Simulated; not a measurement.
# Ca4O6, r2SCAN: a self-consistent calculation at fixed positions

Program: an electronic-structure code (development build), plane waves with its own PAW datasets. The cell is a known structure type with other elements put in, then strained and with its atoms displaced. It was generated, and needn't be a real material.

## Input

Lengths are in Å, energies in eV and positions fractional. Keys for the starting density, mixing and convergence are left out.

```yaml
crystal:
  lattice:
    - [2.882736, 5.046522, 0.018346]
    - [-2.908172, 5.061207, -0.026287]
    - [0.049243, -3.37343, 5.328253]
  atoms:
    - { symbol: Ca, position: [0.352601, 0.345, 0.043979] }
    - { symbol: Ca, position: [0.156309, 0.146591, 0.44534] }
    - { symbol: Ca, position: [0.651576, 0.657914, 0.95284] }
    - { symbol: Ca, position: [0.85362, 0.863499, 0.558306] }
    - { symbol: O, position: [0.553777, 0.904333, 0.732106] }
    - { symbol: O, position: [0.242145, 0.578374, 0.76891] }
    - { symbol: O, position: [0.948816, 0.235599, 0.75212] }
    - { symbol: O, position: [0.431, 0.036969, 0.230099] }
    - { symbol: O, position: [0.750033, 0.435875, 0.228005] }
    - { symbol: O, position: [0.054681, 0.752717, 0.250777] }
kpoints:
  mp_grid: { grid: [4, 4, 4], shift: [0.5, 0.5, 0.0] }
magnetization:
  spin_polarized: false
scf:
  occupations: { method: gaussian, width: 0.2434 }
  lower_state_search: "off"
hamiltonian:
  pseudopotentials: { kind: paw }
  xc: r2scan
basis:
  ecutwfc: 500
```

## Result

- Free energy: -10702.1260 eV per cell, -1070.2126 eV per atom (its zero depends on the PAW datasets)
- Energy extrapolated to zero smearing: -10701.8423 eV per cell
- Valence electrons: 76
- k-points at the start of the run: 32
- Spin: not polarised

Electrons near each atom are the smooth valence density's integral over a sphere (radii in Å: Ca 1.40, O 0.95). The spheres may overlap, only waves up to 11 Å⁻¹ are summed, and the values aren't ionic charges.

| Atom | Electrons |
|---|---|
| Ca 1 | 8.61 |
| Ca 2 | 8.62 |
| Ca 3 | 8.76 |
| Ca 4 | 8.68 |
| O 5 | 5.53 |
| O 6 | 5.51 |
| O 7 | 5.54 |
| O 8 | 5.54 |
| O 9 | 5.50 |
| O 10 | 5.53 |

Long-wave Fourier components of the smooth valence density, as its integral over the cell times exp(-iG·r), in electrons:

| h k l | d, Å | Re | Im |
|---|---|---|---|
| 0 0 1 | 5.325 | 1.93 | 0.36 |
| 1 1 -1 | 4.821 | -0.25 | -0.91 |
| 1 0 0 | 4.801 | 0.34 | -0.74 |
| 0 1 0 | 4.783 | 1.72 | 2.14 |
| 0 1 -1 | 4.287 | -11.8 | -0.20 |
| 1 1 0 | 4.268 | -10.7 | -2.14 |
| 1 0 -1 | 4.223 | -11.6 | -0.26 |
| 1 0 1 | 3.143 | -16.3 | 0.23 |
| 1 1 -2 | 3.136 | -14.9 | 0.63 |
| 0 1 1 | 3.108 | -18.3 | -0.27 |
| 1 2 -1 | 2.918 | 8.03 | -2.31 |
| 2 1 -1 | 2.906 | 10.1 | -2.06 |
| 1 -1 0 | 2.895 | 9.49 | 0.64 |
| 0 1 -2 | 2.715 | -0.40 | -0.14 |

This state isn't known to be the ground state.
